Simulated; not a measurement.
# Cu4Dy4Mg2, PBE: a self-consistent calculation at fixed positions

Program: an electronic-structure code (development build), plane waves with its own PAW datasets. The cell is a known structure type with other elements put in, then strained and with its atoms displaced. It was generated, and needn't be a real material.

## Input

Lengths are in Å, energies in eV and positions fractional. Keys for the starting density, mixing and convergence are left out.

```yaml
crystal:
  lattice:
    - [7.792088, 0.037064, -0.020818]
    - [0.037064, 7.797716, 0.008656]
    - [-0.010416, 0.004331, 3.901912]
  atoms:
    - { symbol: Cu, position: [0.389867, 0.888943, 0.985568] }
    - { symbol: Cu, position: [0.133683, 0.393438, 0.012538] }
    - { symbol: Cu, position: [0.624554, 0.113113, 0.974882] }
    - { symbol: Cu, position: [0.885519, 0.615538, 0.002495] }
    - { symbol: Dy, position: [0.174262, 0.67509, 0.506709] }
    - { symbol: Dy, position: [0.332097, 0.183509, 0.490457] }
    - { symbol: Dy, position: [0.833768, 0.333478, 0.500043] }
    - { symbol: Dy, position: [0.678729, 0.817193, 0.514517] }
    - { symbol: Mg, position: [0.992022, 0.003095, 0.026945] }
    - { symbol: Mg, position: [0.49942, 0.503718, 0.006792] }
kpoints:
  mp_grid: { grid: [3, 3, 5], shift: [0.0, 0.0, 0.5] }
magnetization:
  spin_polarized: false
scf:
  occupations: { method: fermi_dirac }
  lower_state_search: "off"
hamiltonian:
  pseudopotentials: { kind: paw }
  xc: pbe
basis:
  ecutwfc: 420
```

## Result

- Free energy: -72757.8856 eV per cell, -7275.7886 eV per atom (its zero depends on the PAW datasets)
- Energy extrapolated to zero smearing: -72756.2822 eV per cell
- Valence electrons: 176
- k-points at the start of the run: 23
- Spin: not polarised

Electrons near each atom are the smooth valence density's integral over a sphere (radii in Å: Cu 1.40, Dy 1.40, Mg 1.40). The spheres may overlap, only waves up to 11 Å⁻¹ are summed, and the values aren't ionic charges.

| Atom | Electrons |
|---|---|
| Cu 1 | 18.42 |
| Cu 2 | 18.46 |
| Cu 3 | 18.42 |
| Cu 4 | 18.46 |
| Dy 5 | 17.83 |
| Dy 6 | 17.83 |
| Dy 7 | 17.83 |
| Dy 8 | 17.84 |
| Mg 9 | 8.84 |
| Mg 10 | 8.86 |

Long-wave Fourier components of the smooth valence density, as its integral over the cell times exp(-iG·r), in electrons:

| h k l | d, Å | Re | Im |
|---|---|---|---|
| 0 1 0 | 7.797 | -2.70 | 1.09 |
| 1 0 0 | 7.792 | -0.47 | 0.23 |
| 1 1 0 | 5.538 | -37.2 | 3.69 |
| 1 -1 0 | 5.486 | -33.4 | 1.58 |
| 0 0 1 | 3.902 | 20.7 | 1.91 |
| 0 2 0 | 3.899 | -9.26 | -0.11 |
| 2 0 0 | 3.896 | -13.6 | 2.49 |
| 1 2 0 | 3.500 | 4.48 | -0.95 |
| 2 1 0 | 3.498 | 4.53 | 2.29 |
| 1 0 -1 | 3.496 | 1.47 | 4.56 |
| 0 1 1 | 3.493 | -0.79 | 3.41 |
| 0 1 -1 | 3.486 | 3.96 | -2.67 |
| 1 0 1 | 3.481 | -4.27 | -4.73 |
| 1 -2 0 | 3.473 | -1.73 | 0.73 |

This state isn't known to be the ground state.
